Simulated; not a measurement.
# K2OsCl6, PBE with spin-orbit coupling: a self-consistent calculation at fixed positions

Program: an electronic-structure code (development build), plane waves with its own PAW datasets. The cell is strained, with displaced atoms. It was generated, and needn't be a real material.

## Input

Lengths are in Å, energies in eV and positions fractional. Keys for the starting density, mixing and convergence are left out.

```yaml
crystal:
  lattice:
    - [-0.091511, 4.888805, 4.953267]
    - [4.948174, 0.056588, 4.805168]
    - [5.02846, 4.820991, -0.023698]
  atoms:
    - { symbol: K, position: [0.22939, 0.210024, 0.273131] }
    - { symbol: K, position: [0.736689, 0.744752, 0.761151] }
    - { symbol: Os, position: [0.017935, 0.017755, 0.923941] }
    - { symbol: Cl, position: [0.743834, 0.271045, 0.255167] }
    - { symbol: Cl, position: [0.241651, 0.754273, 0.244943] }
    - { symbol: Cl, position: [0.269369, 0.716775, 0.739581] }
    - { symbol: Cl, position: [0.765357, 0.236772, 0.746716] }
    - { symbol: Cl, position: [0.295108, 0.234754, 0.741813] }
    - { symbol: Cl, position: [0.806455, 0.76111, 0.192546] }
kpoints:
  mp_grid: { grid: [3, 3, 3], shift: [0.5, 0.5, 0.5] }
magnetization:
  noncollinear: true
  spin_orbit: true
scf:
  occupations: { method: fermi_dirac }
hamiltonian:
  pseudopotentials: { kind: paw_fr }
  xc: pbe
basis:
  ecutwfc: 420
```

## Result

- Free energy: -20975.0261 eV per cell, -2330.5585 eV per atom (its zero depends on the PAW datasets)
- Energy extrapolated to zero smearing: -20974.9519 eV per cell
- Valence electrons: 76
- k-points at the start of the run: 14
- Spin: spinor wavefunctions, with every site's spin moment under 0.01 μB

Electrons near each atom are the smooth valence density's integral over a sphere (radii in Å: K 1.40, Os 1.40, Cl 1.28). The spheres may overlap, only waves up to 11 Å⁻¹ are summed, and the values aren't ionic charges.

| Atom | Electrons |
|---|---|
| K 1 | 7.80 |
| K 2 | 7.79 |
| Os 3 | 14.72 |
| Cl 4 | 6.12 |
| Cl 5 | 6.16 |
| Cl 6 | 6.17 |
| Cl 7 | 6.42 |
| Cl 8 | 6.18 |
| Cl 9 | 6.26 |

Long-wave Fourier components of the smooth valence density, as the integral over the cell of the density times exp(-iG·r), in electrons:

| h k l | d, Å | Re | Im |
|---|---|---|---|
| 1 0 0 | 5.793 | 13.9 | -1.66 |
| 0 0 1 | 5.684 | 12.5 | 6.25 |
| 1 1 1 | 5.655 | 9.73 | 2.89 |
| 0 1 0 | 5.565 | 14.3 | -1.22 |
| 0 1 1 | 5.032 | 8.78 | 6.50 |
| 1 1 0 | 4.888 | 10.4 | -2.88 |
| 1 0 1 | 4.825 | 8.67 | 2.97 |
| 1 0 -1 | 3.568 | 12.5 | 0.99 |
| 1 -1 0 | 3.486 | 12.9 | -2.03 |
| 1 1 2 | 3.480 | 10.3 | 7.42 |
| 2 1 1 | 3.479 | 13.3 | 7.36 |
| 1 2 1 | 3.447 | 12.6 | 5.36 |
| 0 1 -1 | 3.391 | 11.0 | -1.19 |
| 1 -1 -1 | 3.053 | 12.3 | -4.87 |

A later search on this cell and these settings reached a state 8.4 meV per atom lower, so the state above isn't the ground state.
